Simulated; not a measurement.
# Co2Br4, PBE: a self-consistent calculation at fixed positions

Program: an electronic-structure code (development build), plane waves with its own PAW datasets. The cell is a known structure type with other elements put in, at an estimated volume. It was generated, and needn't be a real material.

## Input

Lengths are in Å, energies in eV and positions fractional. Keys for the starting density, mixing and convergence are left out.

```yaml
crystal:
  lattice:
    - [6.308536, 0.0, 0.0]
    - [0.0, 6.308536, 0.0]
    - [0.0, 0.0, 4.284611]
  atoms:
    - { symbol: Co, position: [0.0, 0.0, 0.0] }
    - { symbol: Co, position: [0.5, 0.5, 0.5] }
    - { symbol: Br, position: [0.305, 0.305, 0.0] }
    - { symbol: Br, position: [0.195, 0.805, 0.5] }
    - { symbol: Br, position: [0.695, 0.695, 0.0] }
    - { symbol: Br, position: [0.805, 0.195, 0.5] }
kpoints:
  mp_grid: { grid: [3, 3, 4], shift: [0.5, 0.5, 0.5] }
magnetization:
  spin_polarized: false
scf:
  occupations: { method: fermi_dirac, width: 0.0992 }
  lower_state_search: "off"
hamiltonian:
  pseudopotentials: { kind: paw }
  xc: pbe
basis:
  ecutwfc: 420
```

## Result

- Free energy: -21384.1509 eV per cell, -3564.0251 eV per atom (its zero depends on the PAW datasets)
- Energy extrapolated to zero smearing: -21383.9721 eV per cell
- Valence electrons: 62
- k-points at the start of the run: 6
- Spin: not polarised

Electrons near each atom are the smooth valence density's integral over a sphere (radii in Å: Co 1.39, Br 1.40). The spheres may overlap, only waves up to 11 Å⁻¹ are summed, and the values aren't ionic charges.

| Atom | Electrons |
|---|---|
| Co 1 | 15.92 |
| Co 2 | 15.92 |
| Br 3 | 5.95 |
| Br 4 | 5.95 |
| Br 5 | 5.95 |
| Br 6 | 5.95 |

Long-wave Fourier components of the smooth valence density, as the integral over the cell of the density times exp(-iG·r), in electrons:

| h k l | d, Å | Re | Im |
|---|---|---|---|
| 1 1 0 | 4.461 | 30.9 | 0.00 |
| 1 -1 0 | 4.461 | 30.9 | 0.00 |
| 0 1 1 | 3.544 | 21.9 | 0.00 |
| 0 1 -1 | 3.544 | 21.9 | 0.00 |
| 1 0 1 | 3.544 | 21.9 | 0.00 |
| 1 0 -1 | 3.544 | 21.9 | 0.00 |
| 0 2 0 | 3.154 | 16.3 | 0.00 |
| 2 0 0 | 3.154 | 16.3 | 0.00 |
| 1 1 1 | 3.090 | -10.5 | 0.00 |
| 1 1 -1 | 3.090 | -10.5 | 0.00 |
| 1 -1 1 | 3.090 | 10.5 | 0.00 |
| 1 -1 -1 | 3.090 | 10.5 | 0.00 |
| 1 2 0 | 2.821 | 5.97 | 0.00 |
| 1 -2 0 | 2.821 | -5.97 | 0.00 |

This state isn't known to be the ground state. Spin polarisation was switched off, and a magnetic state may lie much lower.
